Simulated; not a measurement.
# Cr2S2Ti3, r2SCAN +U: a self-consistent calculation at fixed positions

Program: an electronic-structure code (development build), plane waves with its own PAW datasets. The cell is a known structure type with other elements put in, at an estimated volume. It was generated, and needn't be a real material.

## Input

Lengths are in Å, energies in eV and positions fractional. Keys for the starting density, mixing and convergence are left out.

```yaml
crystal:
  lattice:
    - [2.58736385, 1.49381404, 4.16579724]
    - [-2.58736385, 1.49381404, 4.16579724]
    - [0.0, -2.98762807, 4.16579724]
  atoms:
    - { symbol: Cr, position: [0.5, 0.5, 0.5] }
    - { symbol: S, position: [0.2178, 0.2178, 0.2178] }
    - { symbol: S, position: [0.7822, 0.7822, 0.7822] }
    - { symbol: Ti, position: [0.5, 0.5, 0.0] }
    - { symbol: Ti, position: [0.0, 0.5, 0.5] }
    - { symbol: Ti, position: [0.5, 0.0, 0.5] }
    - { symbol: Cr, position: [0.0, 0.0, 0.0] }
kpoints:
  mp_grid: { grid: [4, 4, 4], shift: [0.0, 0.0, 0.0] }
magnetization:
  spin_polarized: true
scf:
  occupations: { method: fermi_dirac }
hamiltonian:
  pseudopotentials: { kind: paw }
  xc: r2scan
  hubbard:
    projectors: all-electron-ortho-atomic
    sites:
      - { species: Cr, l: d, u_eff: 1.09 }
      - { species: Ti, l: d, u_eff: 4.31 }
basis:
  ecutwfc: 500
```

## Result

- Free energy: -16071.0554 eV per cell, -2295.8651 eV per atom (its zero depends on the PAW datasets)
- Energy extrapolated to zero smearing: -16070.9932 eV per cell
- Valence electrons: 76
- k-points at the start of the run: 13
- Spin: collinear
- Total spin moment of the cell: about 2.9 μB

Electrons near each atom are the smooth valence density's integral over a sphere (radii in Å: Cr 1.40, S 1.32, Ti 1.40). The spheres may overlap, only waves up to 11 Å⁻¹ are summed, and the values aren't ionic charges. The spin moments are the program's own, from other spheres that don't overlap.

| Atom | Electrons | Spin moment, μB |
|---|---|---|
| Cr 1 | 13.48 | 3.31 |
| S 2 | 6.14 | 0.07 |
| S 3 | 6.14 | 0.07 |
| Ti 4 | 12.17 | -0.94 |
| Ti 5 | 12.17 | -0.94 |
| Ti 6 | 12.17 | -0.94 |
| Cr 7 | 13.44 | 3.38 |

Long-wave Fourier components of the smooth valence density, as its integral over the cell times exp(-iG·r), in electrons:

| h k l | d, Å | Re | Im |
|---|---|---|---|
| 0 0 1 | 4.218 | -7.65 | 0.00 |
| 1 0 0 | 4.218 | -7.65 | 0.00 |
| 0 1 0 | 4.218 | -7.65 | 0.00 |
| 1 1 1 | 4.166 | 22.9 | 0.00 |
| 1 0 1 | 3.642 | 6.22 | 0.00 |
| 0 1 1 | 3.642 | 6.22 | 0.00 |
| 1 1 0 | 3.642 | 6.22 | 0.00 |
| 0 1 -1 | 2.587 | 14.7 | 0.00 |
| 1 0 -1 | 2.587 | 14.7 | 0.00 |
| 1 -1 0 | 2.587 | 14.7 | 0.00 |
| 1 1 2 | 2.563 | 13.2 | 0.00 |
| 2 1 1 | 2.563 | 13.2 | 0.00 |
| 1 2 1 | 2.563 | 13.2 | 0.00 |
| 1 -1 1 | 2.206 | 16.8 | 0.00 |

This state isn't known to be the ground state.
